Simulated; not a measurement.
# Mn3O8Ca2, a composed functional: a self-consistent calculation at fixed positions

Program: an electronic-structure code (development build), plane waves with its own PAW datasets. The cell matches entry 2106826 of the Crystallography Open Database, at 1.006 times its volume per atom.

## Input

Lengths are in Å, energies in eV and positions fractional. Keys for the starting density, mixing and convergence are left out.

```yaml
crystal:
  lattice:
    - [5.51873903, 2.93173616, 0.0]
    - [5.51873903, -2.93173616, 0.0]
    - [1.67191637, 0.0, -4.66178619]
  atoms:
    - { symbol: Mn, position: [0.25914, 0.74086, 0.0] }
    - { symbol: Mn, position: [0.74086, 0.25914, 0.0] }
    - { symbol: O, position: [0.60385, 0.60385, 0.03742] }
    - { symbol: O, position: [0.39615, 0.39615, 0.96258] }
    - { symbol: Ca, position: [0.72442, 0.72442, 0.33407] }
    - { symbol: Ca, position: [0.27558, 0.27558, 0.66593] }
    - { symbol: Mn, position: [0.0, 0.0, 0.5] }
    - { symbol: O, position: [0.32217, 0.87901, 0.60829] }
    - { symbol: O, position: [0.12099, 0.67783, 0.39171] }
    - { symbol: O, position: [0.67783, 0.12099, 0.39171] }
    - { symbol: O, position: [0.87901, 0.32217, 0.60829] }
    - { symbol: O, position: [0.09726, 0.09726, 0.09798] }
    - { symbol: O, position: [0.90274, 0.90274, 0.90202] }
kpoints:
  mp_grid: { grid: [4, 4, 4], shift: [0.5, 0.5, 0.5] }
magnetization:
  spin_polarized: false
scf:
  occupations: { method: fermi_dirac }
  lower_state_search: "off"
hamiltonian:
  pseudopotentials: { kind: paw }
  xc:
    exchange: { pbe: { weight: 1.0, kappa: 0.584, mu: 0.1558 } }
    correlation: pbe
basis:
  ecutwfc: 420
```

## Result

- Free energy: -19718.6156 eV per cell, -1516.8166 eV per atom (its zero depends on the PAW datasets)
- Energy extrapolated to zero smearing: -19718.3337 eV per cell
- Valence electrons: 113
- k-points at the start of the run: 20
- Spin: not polarised

Electrons near each atom are the smooth valence density's integral over a sphere (radii in Å: Mn 1.40, O 0.95, Ca 1.40). The spheres may overlap, only waves up to 11 Å⁻¹ are summed, and the values aren't ionic charges.

| Atom | Electrons |
|---|---|
| Mn 1 | 15.83 |
| Mn 2 | 15.83 |
| O 3 | 5.65 |
| O 4 | 5.65 |
| Ca 5 | 8.65 |
| Ca 6 | 8.65 |
| Mn 7 | 15.94 |
| O 8 | 5.69 |
| O 9 | 5.69 |
| O 10 | 5.69 |
| O 11 | 5.69 |
| O 12 | 5.66 |
| O 13 | 5.66 |

Long-wave Fourier components of the smooth valence density, as its integral over the cell times exp(-iG·r), in electrons:

| h k l | d, Å | Re | Im |
|---|---|---|---|
| 1 1 0 | 5.195 | 37.1 | 0.00 |
| 0 1 0 | 5.106 | 12.2 | 0.00 |
| 1 0 0 | 5.106 | 12.2 | 0.00 |
| 0 0 1 | 4.662 | 7.32 | 0.00 |
| 1 1 1 | 4.257 | 20.2 | 0.00 |
| 0 1 1 | 3.768 | -4.22 | 0.00 |
| 1 0 1 | 3.768 | -4.22 | 0.00 |
| 0 1 -1 | 3.189 | -23.5 | 0.00 |
| 1 0 -1 | 3.189 | -23.5 | 0.00 |
| 1 1 -1 | 3.002 | 15.3 | 0.00 |
| 1 2 0 | 2.982 | 14.2 | 0.00 |
| 2 1 0 | 2.982 | 14.2 | 0.00 |
| 1 -1 0 | 2.932 | 2.25 | 0.00 |
| 1 2 1 | 2.928 | -21.3 | 0.00 |

This state isn't known to be the ground state.
